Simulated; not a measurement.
# BeCu, HSE06: a self-consistent calculation at fixed positions

Program: an electronic-structure code (development build), plane waves with its own PAW datasets. The cell is a known structure type with other elements put in, then strained and with its atoms displaced. It was generated, and needn't be a real material.

## Input

Lengths are in Å, energies in eV and positions fractional. Keys for the starting density, mixing and convergence are left out.

```yaml
crystal:
  lattice:
    - [2.600484, 0.062349, -0.052794]
    - [0.062349, 2.726312, -0.084036]
    - [-0.052794, -0.084036, 2.765728]
  atoms:
    - { symbol: Be, position: [0.982994, 0.916586, 0.986325], spin: 0.0 }
    - { symbol: Cu, position: [0.501913, 0.504328, 0.488252], spin: 1.0 }
kpoints:
  mp_grid: { grid: [4, 4, 4], shift: [0, 0, 0] }
magnetization:
  spin_polarized: true
scf:
  occupations: { method: fermi_dirac }
hamiltonian:
  pseudopotentials: { kind: paw }
  xc: hse06
basis:
  ecutwfc: 420
```

## Result

The hybrid ran on the mesh above. Its free energy and density were then corrected to a 7×7×6 mesh, by adding the change that a PBE run showed between the two meshes.

- Free energy: -6716.9982 eV per cell, -3358.4991 eV per atom (its zero depends on the PAW datasets)
- Valence electrons: 21
- k-points at the start of the run: 36
- Spin: collinear, with every site's spin moment under 0.01 μB

Electrons near each atom are the smooth valence density's integral over a sphere (radii in Å: Be 1.31, Cu 1.40). The spheres may overlap, only waves up to 11 Å⁻¹ are summed, and the values aren't ionic charges.

| Atom | Electrons |
|---|---|
| Be 1 | 2.25 |
| Cu 2 | 19.04 |

Long-wave Fourier components of the smooth valence density, as the integral over the cell of the density times exp(-iG·r), in electrons:

| h k l | d, Å | Re | Im |
|---|---|---|---|
| 0 0 1 | 2.760 | -13.5 | -0.99 |
| 0 1 0 | 2.720 | -13.6 | 0.65 |
| 1 0 0 | 2.597 | -13.2 | 0.21 |
| 0 1 -1 | 1.998 | 11.3 | -1.13 |
| 1 0 -1 | 1.928 | 11.0 | -0.95 |
| 1 1 0 | 1.922 | 11.0 | -0.42 |
| 0 1 1 | 1.882 | 10.8 | 0.50 |
| 1 0 1 | 1.857 | 10.6 | 0.66 |
| 1 -1 0 | 1.838 | 10.6 | 0.17 |
| 1 1 -1 | 1.632 | -9.44 | 1.05 |
| 1 -1 1 | 1.540 | -8.91 | -0.77 |
| 1 1 1 | 1.528 | -8.84 | -0.35 |
| 1 -1 -1 | 1.520 | -8.79 | 0.54 |
| 0 0 2 | 1.380 | 7.60 | 1.13 |

This state isn't known to be the ground state.
